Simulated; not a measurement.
# Ca10B6, r2SCAN: a self-consistent calculation at fixed positions

Program: an electronic-structure code (development build), plane waves with its own PAW datasets. The cell is a known structure type with other elements put in, at an estimated volume. It was generated, and needn't be a real material.

## Input

Lengths are in Å, energies in eV and positions fractional. Keys for the starting density, mixing and convergence are left out.

```yaml
crystal:
  lattice:
    - [0.0, 7.218189, 0.0]
    - [7.218189, 0.0, 0.0]
    - [3.609094, 3.609094, -6.99927]
  atoms:
    - { symbol: Ca, position: [0.81964, 0.31964, 0.72028] }
    - { symbol: Ca, position: [0.31964, 0.46008, 0.72028] }
    - { symbol: Ca, position: [0.46008, 0.96008, 0.72028] }
    - { symbol: Ca, position: [0.96008, 0.81964, 0.72028] }
    - { symbol: Ca, position: [0.68036, 0.53992, 0.27972] }
    - { symbol: Ca, position: [0.18036, 0.68036, 0.27972] }
    - { symbol: Ca, position: [0.03992, 0.18036, 0.27972] }
    - { symbol: Ca, position: [0.53992, 0.03992, 0.27972] }
    - { symbol: B, position: [0.88693, 0.38693, 0.0] }
    - { symbol: B, position: [0.38693, 0.11307, 0.0] }
    - { symbol: B, position: [0.11307, 0.61307, 0.0] }
    - { symbol: B, position: [0.61307, 0.88693, 0.0] }
    - { symbol: B, position: [0.25, 0.25, 0.5] }
    - { symbol: B, position: [0.75, 0.75, 0.5] }
    - { symbol: Ca, position: [0.0, 0.0, 0.0] }
    - { symbol: Ca, position: [0.5, 0.5, 0.0] }
kpoints:
  mp_grid: { grid: [3, 3, 3], shift: [0.0, 0.0, 0.0] }
magnetization:
  spin_polarized: false
scf:
  occupations: { method: fermi_dirac }
  lower_state_search: "off"
hamiltonian:
  pseudopotentials: { kind: paw }
  xc: r2scan
basis:
  ecutwfc: 500
```

## Result

- Free energy: -19150.4743 eV per cell, -1196.9046 eV per atom (its zero depends on the PAW datasets)
- Energy extrapolated to zero smearing: -19150.2608 eV per cell
- Valence electrons: 118
- k-points at the start of the run: 6
- Spin: not polarised

Electrons near each atom are the smooth valence density's integral over a sphere (radii in Å: Ca 1.40, B 1.15). The spheres may overlap, only waves up to 11 Å⁻¹ are summed, and the values aren't ionic charges.

| Atom | Electrons |
|---|---|
| Ca 1 | 8.43 |
| Ca 2 | 8.43 |
| Ca 3 | 8.43 |
| Ca 4 | 8.43 |
| Ca 5 | 8.43 |
| Ca 6 | 8.43 |
| Ca 7 | 8.43 |
| Ca 8 | 8.43 |
| B 9 | 2.37 |
| B 10 | 2.37 |
| B 11 | 2.37 |
| B 12 | 2.37 |
| B 13 | 2.24 |
| B 14 | 2.24 |
| Ca 15 | 8.50 |
| Ca 16 | 8.50 |

Long-wave Fourier components of the smooth valence density, as its integral over the cell times exp(-iG·r), in electrons:

| h k l | d, Å | Re | Im |
|---|---|---|---|
| 0 0 1 | 6.999 | 9.94 | 0.00 |
| 1 1 1 | 5.104 | 3.67 | 0.00 |
| 1 -1 0 | 5.104 | 3.67 | 0.00 |
| 1 1 2 | 4.124 | 6.65 | 0.00 |
| 1 -1 1 | 4.124 | 6.65 | 0.00 |
| 1 -1 -1 | 4.124 | 6.65 | 0.00 |
| 1 1 0 | 4.124 | 6.65 | 0.00 |
| 0 2 1 | 3.609 | -15.3 | 0.00 |
| 2 0 1 | 3.609 | -15.3 | 0.00 |
| 0 0 2 | 3.500 | -23.8 | 0.00 |
| 0 2 0 | 3.208 | 15.1 | 0.00 |
| 2 0 0 | 3.208 | 15.1 | 0.00 |
| 0 2 2 | 3.208 | 15.1 | 0.00 |
| 2 0 2 | 3.208 | 15.1 | 0.00 |

This state isn't known to be the ground state.
